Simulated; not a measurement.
# Ti2O2Cl2, PBEsol +U: a self-consistent calculation at fixed positions

Program: an electronic-structure code (development build), plane waves with its own PAW datasets. The cell is a known structure type with other elements put in, at an estimated volume. It was generated, and needn't be a real material.

## Input

Lengths are in Å, energies in eV and positions fractional. Keys for the starting density, mixing and convergence are left out.

```yaml
crystal:
  lattice:
    - [3.673358, 0.0, 0.0]
    - [0.0, 3.382361, 0.0]
    - [0.0, 0.0, 8.273058]
  atoms:
    - { symbol: Ti, position: [0.25, 0.75, 0.1108], spin: -1.0 }
    - { symbol: Ti, position: [0.75, 0.25, 0.8892], spin: 1.0 }
    - { symbol: O, position: [0.25, 0.25, 0.945] }
    - { symbol: O, position: [0.75, 0.75, 0.055] }
    - { symbol: Cl, position: [0.25, 0.25, 0.328] }
    - { symbol: Cl, position: [0.75, 0.75, 0.672] }
kpoints:
  mp_grid: { grid: [5, 5, 2], shift: [0.0, 0.5, 0.0] }
magnetization:
  spin_polarized: true
scf:
  occupations: { method: fermi_dirac, width: 0.1149 }
hamiltonian:
  pseudopotentials: { kind: paw }
  xc: pbesol
  hubbard:
    projectors: all-electron-ortho-atomic
    sites: [{ species: Ti, l: d, u_eff: 4.22 }]
    double_counting: amf
basis:
  ecutwfc: 420
```

## Result

- Free energy: -8201.7273 eV per cell, -1366.9545 eV per atom (its zero depends on the PAW datasets)
- Energy extrapolated to zero smearing: -8201.7272 eV per cell
- Valence electrons: 50
- k-points at the start of the run: 18
- Spin: collinear
- Total spin moment of the cell: about 0.0 μB

Electrons near each atom are the smooth valence density's integral over a sphere (radii in Å: Ti 1.40, O 0.95, Cl 1.28). The spheres may overlap, only waves up to 11 Å⁻¹ are summed, and the values aren't ionic charges. The spin moments are the program's own, from other spheres that don't overlap.

| Atom | Electrons | Spin moment, μB |
|---|---|---|
| Ti 1 | 11.52 | -0.58 |
| Ti 2 | 11.52 | 0.58 |
| O 3 | 5.81 | -0.01 |
| O 4 | 5.81 | 0.01 |
| Cl 5 | 6.22 | -0.04 |
| Cl 6 | 6.22 | 0.04 |

Long-wave Fourier components of the smooth valence density, as its integral over the cell times exp(-iG·r), in electrons:

| h k l | d, Å | Re | Im |
|---|---|---|---|
| 0 0 1 | 8.273 | 21.7 | 0.00 |
| 0 0 2 | 4.136 | 5.64 | 0.00 |
| 1 0 1 | 3.357 | -14.0 | 0.00 |
| 1 0 -1 | 3.357 | 14.0 | 0.00 |
| 0 1 1 | 3.131 | 6.04 | 0.00 |
| 0 1 -1 | 3.131 | -6.04 | 0.00 |
| 0 0 3 | 2.758 | 3.80 | 0.00 |
| 1 0 2 | 2.747 | -3.01 | 0.00 |
| 1 0 -2 | 2.747 | 3.01 | 0.00 |
| 0 1 2 | 2.618 | 22.4 | 0.00 |
| 0 1 -2 | 2.618 | -22.4 | 0.00 |
| 1 1 0 | 2.488 | -0.41 | 0.00 |
| 1 -1 0 | 2.488 | 0.41 | 0.00 |
| 1 1 1 | 2.383 | 4.18 | 0.00 |

This state isn't known to be the ground state.
